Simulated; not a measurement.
# Zr2Si2S2, r2SCAN: a self-consistent calculation at fixed positions

Program: an electronic-structure code (development build), plane waves with its own PAW datasets. The cell is a known structure type with other elements put in, then strained and with its atoms displaced. It was generated, and needn't be a real material.

## Input

Lengths are in Å, energies in eV and positions fractional. Keys for the starting density, mixing and convergence are left out.

```yaml
crystal:
  lattice:
    - [3.395041, 0.003894, -0.01576]
    - [0.003894, 3.326249, 0.020626]
    - [-0.036121, 0.047276, 7.89233]
  atoms:
    - { symbol: Zr, position: [0.988544, 0.504808, 0.256731] }
    - { symbol: Zr, position: [0.494105, 0.991795, 0.742654] }
    - { symbol: Si, position: [0.012488, 0.002473, 0.997716] }
    - { symbol: Si, position: [0.496308, 0.494329, 0.003508] }
    - { symbol: S, position: [0.000681, 0.502966, 0.612663] }
    - { symbol: S, position: [0.508984, 0.017554, 0.38925] }
kpoints:
  mp_grid: { grid: [5, 5, 3], shift: [0.0, 0.5, 0.0] }
magnetization:
  spin_polarized: false
scf:
  occupations: { method: fermi_dirac }
  lower_state_search: "off"
hamiltonian:
  pseudopotentials: { kind: paw }
  xc: r2scan
basis:
  ecutwfc: 500
```

## Result

- Free energy: -11486.5878 eV per cell, -1914.4313 eV per atom (its zero depends on the PAW datasets)
- Energy extrapolated to zero smearing: -11486.5797 eV per cell
- Valence electrons: 44
- k-points at the start of the run: 38
- Spin: not polarised

Electrons near each atom are the smooth valence density's integral over a sphere (radii in Å: Zr 1.40, Si 1.40, S 1.32). The spheres may overlap, only waves up to 11 Å⁻¹ are summed, and the values aren't ionic charges.

| Atom | Electrons |
|---|---|
| Zr 1 | 10.39 |
| Zr 2 | 10.38 |
| Si 3 | 4.13 |
| Si 4 | 4.13 |
| S 5 | 5.62 |
| S 6 | 5.62 |

Long-wave Fourier components of the smooth valence density, as the integral over the cell of the density times exp(-iG·r), in electrons:

| h k l | d, Å | Re | Im |
|---|---|---|---|
| 0 0 1 | 7.892 | -2.33 | 0.02 |
| 0 0 2 | 3.946 | -10.3 | -0.10 |
| 1 0 0 | 3.395 | -0.01 | 0.24 |
| 0 1 0 | 3.326 | -0.03 | 0.18 |
| 1 0 -1 | 3.129 | -0.77 | 8.47 |
| 1 0 1 | 3.108 | 0.84 | -8.93 |
| 0 1 1 | 3.078 | -0.41 | 8.82 |
| 0 1 -1 | 3.052 | 0.34 | -8.51 |
| 0 0 3 | 2.631 | 4.71 | -0.05 |
| 1 0 -2 | 2.585 | 0.12 | 2.88 |
| 1 0 2 | 2.562 | -0.21 | -3.27 |
| 0 1 2 | 2.558 | 0.32 | 2.64 |
| 0 1 -2 | 2.528 | -0.21 | -3.43 |
| 1 1 0 | 2.379 | -10.8 | -0.28 |

This state isn't known to be the ground state.
